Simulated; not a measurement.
# GaSb, r2SCAN: a self-consistent calculation at fixed positions

Program: an electronic-structure code (development build), plane waves with its own PAW datasets. The cell is strained, with displaced atoms. It was generated, and needn't be a real material.

## Input

Lengths are in Å, energies in eV and positions fractional. Keys for the starting density, mixing and convergence are left out.

```yaml
crystal:
  lattice:
    - [-0.107181, 3.155259, 3.011549]
    - [2.954881, -0.010896, 2.915264]
    - [2.983793, 3.087886, -0.039808]
  atoms:
    - { symbol: Ga, position: [0.008762, 0.042533, 0.91375] }
    - { symbol: Sb, position: [0.241141, 0.242361, 0.210512] }
kpoints:
  mp_grid: { grid: [5, 5, 5], shift: [0.5, 0.5, 0.0] }
magnetization:
  spin_polarized: false
scf:
  occupations: { method: fermi_dirac }
  lower_state_search: "off"
hamiltonian:
  pseudopotentials: { kind: paw }
  xc: r2scan
basis:
  ecutwfc: 500
```

## Result

- Free energy: -10289.6319 eV per cell, -5144.8160 eV per atom (its zero depends on the PAW datasets)
- Energy extrapolated to zero smearing: -10289.6311 eV per cell
- Valence electrons: 28
- k-points at the start of the run: 63
- Spin: not polarised

Electrons near each atom are the smooth valence density's integral over a sphere (radii in Å: Ga 1.40, Sb 1.40). The spheres may overlap, only waves up to 11 Å⁻¹ are summed, and the values aren't ionic charges.

| Atom | Electrons |
|---|---|
| Ga 1 | 12.13 |
| Sb 2 | 13.25 |

Long-wave Fourier components of the smooth valence density, as its integral over the cell times exp(-iG·r), in electrons:

| h k l | d, Å | Re | Im |
|---|---|---|---|
| 1 0 0 | 3.618 | 10.5 | -10.8 |
| 0 0 1 | 3.516 | 10.9 | -4.68 |
| 0 1 0 | 3.466 | 9.88 | -12.5 |
| 1 1 1 | 3.450 | 6.10 | 11.4 |
| 1 0 1 | 3.126 | -0.58 | 1.57 |
| 0 1 1 | 3.020 | 0.21 | -0.13 |
| 1 1 0 | 2.981 | -0.22 | -3.77 |
| 1 -1 0 | 2.199 | 13.8 | 1.62 |
| 2 1 1 | 2.176 | 13.2 | 3.75 |
| 1 0 -1 | 2.171 | 12.4 | -5.39 |
| 1 1 2 | 2.145 | 10.5 | 8.57 |
| 0 1 -1 | 2.138 | 11.2 | -6.54 |
| 1 2 1 | 2.075 | 12.8 | 2.02 |
| 2 0 1 | 1.902 | 4.11 | 7.86 |

This state isn't known to be the ground state.
